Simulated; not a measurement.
# Ti5Se8Tl, r2SCAN: a self-consistent calculation at fixed positions

Program: an electronic-structure code (development build), plane waves with its own PAW datasets. The cell is a known structure type with other elements put in, at an estimated volume. It was generated, and needn't be a real material.

## Input

Lengths are in Å, energies in eV and positions fractional. Keys for the starting density, mixing and convergence are left out.

```yaml
crystal:
  lattice:
    - [0.0, 3.456874, 0.0]
    - [9.153894, -1.728437, 0.0]
    - [2.153065, 0.0, -8.616251]
  atoms:
    - { symbol: Ti, position: [0.5, 0.0, 0.5] }
    - { symbol: Se, position: [0.2583, 0.5166, 0.6582] }
    - { symbol: Se, position: [0.7417, 0.4834, 0.3418] }
    - { symbol: Se, position: [0.5849, 0.1698, 0.6849] }
    - { symbol: Se, position: [0.4151, 0.8302, 0.3151] }
    - { symbol: Ti, position: [0.149, 0.298, 0.5045] }
    - { symbol: Ti, position: [0.851, 0.702, 0.4955] }
    - { symbol: Tl, position: [0.0, 0.0, 0.0] }
    - { symbol: Se, position: [0.6595, 0.319, 0.9979] }
    - { symbol: Se, position: [0.3405, 0.681, 0.0021] }
    - { symbol: Ti, position: [0.79, 0.58, 0.8521] }
    - { symbol: Ti, position: [0.21, 0.42, 0.1479] }
    - { symbol: Se, position: [0.9278, 0.8556, 0.6822] }
    - { symbol: Se, position: [0.0722, 0.1444, 0.3178] }
kpoints:
  mp_grid: { grid: [5, 2, 2], shift: [0.0, 0.0, 0.5] }
magnetization:
  spin_polarized: false
scf:
  occupations: { method: fermi_dirac }
  lower_state_search: "off"
hamiltonian:
  pseudopotentials: { kind: paw }
  xc: r2scan
basis:
  ecutwfc: 500
```

## Result

- Free energy: -67822.8245 eV per cell, -4844.4875 eV per atom (its zero depends on the PAW datasets)
- Energy extrapolated to zero smearing: -67822.6751 eV per cell
- Valence electrons: 201
- k-points at the start of the run: 10
- Spin: not polarised

Electrons near each atom are the smooth valence density's integral over a sphere (radii in Å: Ti 1.40, Se 1.40, Tl 1.40). The spheres may overlap, only waves up to 11 Å⁻¹ are summed, and the values aren't ionic charges.

| Atom | Electrons |
|---|---|
| Ti 1 | 11.19 |
| Se 2 | 15.29 |
| Se 3 | 15.29 |
| Se 4 | 15.26 |
| Se 5 | 15.26 |
| Ti 6 | 11.14 |
| Ti 7 | 11.14 |
| Tl 8 | 11.16 |
| Se 9 | 15.27 |
| Se 10 | 15.27 |
| Ti 11 | 11.13 |
| Ti 12 | 11.13 |
| Se 13 | 15.33 |
| Se 14 | 15.33 |

Long-wave Fourier components of the smooth valence density, as its integral over the cell times exp(-iG·r), in electrons:

| h k l | d, Å | Re | Im |
|---|---|---|---|
| 0 1 0 | 8.881 | -12.7 | 0.00 |
| 0 0 1 | 8.616 | -19.0 | 0.00 |
| 0 1 1 | 7.104 | -21.3 | 0.00 |
| 0 1 -1 | 5.548 | -6.56 | 0.00 |
| 0 2 0 | 4.440 | 1.47 | 0.00 |
| 0 2 1 | 4.406 | 12.0 | 0.00 |
| 0 0 2 | 4.308 | 11.8 | 0.00 |
| 0 1 2 | 4.308 | -9.72 | 0.00 |
| 0 2 -1 | 3.607 | -14.4 | 0.00 |
| 0 1 -2 | 3.553 | 4.00 | 0.00 |
| 0 2 2 | 3.552 | -0.80 | 0.00 |
| 1 0 0 | 3.393 | 0.15 | 0.00 |
| 1 -1 0 | 3.393 | 0.15 | 0.00 |
| 1 0 1 | 3.208 | -16.4 | 0.00 |

This state isn't known to be the ground state.
